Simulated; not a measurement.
# Tb2S4Rb2, PBE: a self-consistent calculation at fixed positions

Program: an electronic-structure code (development build), plane waves with its own PAW datasets. The cell is strained, with displaced atoms. It was generated, and needn't be a real material.

## Input

Lengths are in Å, energies in eV and positions fractional. Keys for the starting density, mixing and convergence are left out.

```yaml
crystal:
  lattice:
    - [6.075967, 3.560151, 0.016919]
    - [-1.984335, 3.489159, -0.001079]
    - [2.042139, 1.194094, 7.501885]
  atoms:
    - { symbol: Tb, position: [0.992024, 0.495409, 0.511301] }
    - { symbol: Tb, position: [0.504212, 0.013002, 0.497048] }
    - { symbol: S, position: [0.262269, 0.479381, 0.69755] }
    - { symbol: S, position: [0.786976, 0.005321, 0.692778] }
    - { symbol: S, position: [0.240476, 0.99213, 0.305538] }
    - { symbol: S, position: [0.717484, 0.494208, 0.318237] }
    - { symbol: Rb, position: [0.006477, 0.000296, 0.998473] }
    - { symbol: Rb, position: [0.511288, 0.48657, 0.997794] }
kpoints:
  mp_grid: { grid: [3, 5, 3], shift: [0.5, 0.5, 0.0] }
magnetization:
  spin_polarized: true
scf:
  occupations: { method: fermi_dirac }
hamiltonian:
  pseudopotentials: { kind: paw }
  xc: pbe
basis:
  ecutwfc: 420
```

## Result

- Free energy: -30044.9028 eV per cell, -3755.6128 eV per atom (its zero depends on the PAW datasets)
- Energy extrapolated to zero smearing: -30044.7992 eV per cell
- Valence electrons: 80
- k-points at the start of the run: 23
- Spin: collinear
- Total spin moment of the cell: about 0.0 μB

Electrons near each atom are the smooth valence density's integral over a sphere (radii in Å: Tb 1.40, S 1.32, Rb 1.40). The spheres may overlap, only waves up to 11 Å⁻¹ are summed, and the values aren't ionic charges. The spin moments are the program's own, from other spheres that don't overlap.

| Atom | Electrons | Spin moment, μB |
|---|---|---|
| Tb 1 | 16.75 | -5.84 |
| Tb 2 | 16.76 | 5.84 |
| S 3 | 5.40 | 0.01 |
| S 4 | 5.45 | -0.01 |
| S 5 | 5.38 | -0.01 |
| S 6 | 5.45 | 0.01 |
| Rb 7 | 7.49 | 0.00 |
| Rb 8 | 7.49 | 0.00 |

Long-wave Fourier components of the smooth valence density, as its integral over the cell times exp(-iG·r), in electrons:

| h k l | d, Å | Re | Im |
|---|---|---|---|
| 0 0 1 | 7.496 | -26.6 | 1.24 |
| 1 0 0 | 6.710 | 0.05 | 1.22 |
| 1 0 1 | 5.981 | -0.03 | 1.35 |
| 1 0 -1 | 4.383 | 0.21 | -3.73 |
| 0 1 0 | 4.014 | 0.01 | -2.63 |
| 1 0 2 | 3.799 | -0.41 | -1.41 |
| 0 0 2 | 3.748 | 26.1 | -0.67 |
| 0 1 -1 | 3.539 | -0.42 | 2.48 |
| 0 1 1 | 3.538 | 0.77 | -0.11 |
| 2 0 1 | 3.481 | -14.5 | -0.95 |
| 1 1 0 | 3.464 | -13.5 | 0.23 |
| 1 -1 0 | 3.426 | -13.5 | -2.00 |
| 2 0 0 | 3.355 | 22.1 | -0.19 |
| 1 1 1 | 3.349 | 21.9 | -1.18 |

This state isn't known to be the ground state. An open f shell has many self-consistent states, and a run often ends in a higher one.
